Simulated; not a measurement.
# Ca2O4H4, a composed functional: a self-consistent calculation at fixed positions

Program: an electronic-structure code (development build), plane waves with its own PAW datasets. The cell is a known structure type with other elements put in, at an estimated volume, with no exact symmetry. It was generated, and needn't be a real material.

## Input

Lengths are in Å, energies in eV and positions fractional. Keys for the starting density, mixing and convergence are left out.

```yaml
crystal:
  lattice:
    - [-0.11772994, 6.05737029, -0.10062112]
    - [-3.42191419, 0.06796594, 0.03272746]
    - [-0.04471423, -0.0793705, 4.87115062]
  atoms:
    - { symbol: Ca, position: [0.000434, 0.999388, 0.000881] }
    - { symbol: Ca, position: [0.500884, 0.502055, 0.002037] }
    - { symbol: O, position: [0.336461, 0.996396, 0.75012] }
    - { symbol: O, position: [0.833873, 0.503695, 0.745632] }
    - { symbol: O, position: [0.16568, 0.49901, 0.252837] }
    - { symbol: O, position: [0.66601, 0.002601, 0.2545] }
    - { symbol: H, position: [0.334656, 0.003991, 0.547967] }
    - { symbol: H, position: [0.835523, 0.498904, 0.552827] }
    - { symbol: H, position: [0.168633, 0.497552, 0.451789] }
    - { symbol: H, position: [0.664192, 0.003487, 0.452538] }
kpoints:
  mp_grid: { grid: [3, 5, 4], shift: [0.5, 0.5, 0.0] }
magnetization:
  spin_polarized: false
scf:
  occupations: { method: fermi_dirac, width: 0.0112 }
  lower_state_search: "off"
hamiltonian:
  pseudopotentials: { kind: paw }
  xc: { exchange: b88, correlation: vwn5 }
basis:
  ecutwfc: 420
```

## Result

- Free energy: -6067.6135 eV per cell, -606.7614 eV per atom (its zero depends on the PAW datasets)
- Energy extrapolated to zero smearing: -6067.6135 eV per cell
- Valence electrons: 48
- k-points at the start of the run: 31
- Spin: not polarised

Electrons near each atom are the smooth valence density's integral over a sphere (radii in Å: Ca 1.40, O 0.95, H 0.66). The spheres may overlap, only waves up to 11 Å⁻¹ are summed, and the values aren't ionic charges.

| Atom | Electrons |
|---|---|
| Ca 1 | 8.64 |
| Ca 2 | 8.65 |
| O 3 | 5.88 |
| O 4 | 5.93 |
| O 5 | 5.90 |
| O 6 | 5.90 |
| H 7 | 1.02 |
| H 8 | 1.14 |
| H 9 | 1.06 |
| H 10 | 1.07 |

Long-wave Fourier components of the smooth valence density, as its integral over the cell times exp(-iG·r), in electrons:

| h k l | d, Å | Re | Im |
|---|---|---|---|
| 1 0 0 | 6.051 | -0.09 | 0.07 |
| 0 0 1 | 4.868 | 12.1 | -0.11 |
| 1 0 -1 | 3.857 | 0.03 | -0.13 |
| 1 0 1 | 3.733 | -0.10 | -0.16 |
| 0 1 0 | 3.420 | -0.01 | 0.18 |
| 1 1 0 | 3.029 | 1.06 | -0.03 |
| 2 0 0 | 3.026 | 1.47 | -0.03 |
| 1 -1 0 | 2.928 | 0.92 | 0.01 |
| 0 1 1 | 2.825 | -0.23 | 0.13 |
| 0 1 -1 | 2.773 | 0.38 | 0.09 |
| 2 0 -1 | 2.609 | 26.2 | -0.01 |
| 1 1 1 | 2.573 | 25.6 | -0.36 |
| 1 1 -1 | 2.571 | -3.74 | 0.02 |
| 1 -1 -1 | 2.546 | -3.66 | 0.04 |

This state isn't known to be the ground state.
